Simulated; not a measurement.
# Ba, r2SCAN: a self-consistent calculation at fixed positions

Program: an electronic-structure code (development build), plane waves with its own PAW datasets. The system is an isolated atom, molecule or cluster in a periodic box.

## Input

Lengths are in Å, energies in eV and positions fractional. Keys for the starting density, mixing and convergence are left out.

```yaml
crystal:
  lattice:
    - [11.842899, 0.0, 0.0]
    - [0.0, 8.937009, 0.0]
    - [0.0, 0.0, 10.290924]
  atoms:
    - { symbol: Ba, position: [0.831252, 0.562516, 0.209055] }
kpoints:
  mp_grid: { grid: [1, 1, 1], shift: [0.0, 0.0, 0.0] }
magnetization:
  spin_polarized: false
scf:
  occupations: { method: fermi_dirac }
  lower_state_search: "off"
hamiltonian:
  pseudopotentials: { kind: paw }
  xc: r2scan
basis:
  ecutwfc: 500
```

## Result

- Free energy: -5962.5714 eV per cell, -5962.5714 eV per atom (its zero depends on the PAW datasets)
- Energy extrapolated to zero smearing: -5962.5683 eV per cell
- Valence electrons: 10
- k-points at the start of the run: 1
- Spin: not polarised

Electrons near each atom are the smooth valence density's integral over a sphere (radii in Å: Ba 1.40). The spheres may overlap, only waves up to 11 Å⁻¹ are summed, and the values aren't ionic charges.

| Atom | Electrons |
|---|---|
| Ba 1 | 7.18 |

Long-wave Fourier components of the smooth valence density, as its integral over the cell times exp(-iG·r), in electrons:

| h k l | d, Å | Re | Im |
|---|---|---|---|
| 1 0 0 | 11.843 | 4.40 | 7.85 |
| 0 0 1 | 10.291 | 2.21 | -8.40 |
| 0 1 0 | 8.937 | -7.62 | 3.16 |
| 1 0 1 | 7.768 | 7.67 | -1.99 |
| 1 0 -1 | 7.768 | -5.70 | 5.50 |
| 1 1 0 | 7.134 | -5.95 | -4.69 |
| 1 -1 0 | 7.134 | -0.89 | -7.52 |
| 0 1 1 | 6.748 | 0.99 | 7.29 |
| 0 1 -1 | 6.748 | -4.45 | -5.86 |
| 2 0 0 | 5.921 | -3.63 | 5.92 |
| 1 1 1 | 5.863 | -5.45 | 4.11 |
| 1 1 -1 | 5.863 | 2.72 | -6.25 |
| 1 -1 1 | 5.863 | -6.75 | -0.95 |
| 1 -1 -1 | 5.863 | 6.35 | -2.50 |

This state isn't known to be the ground state.
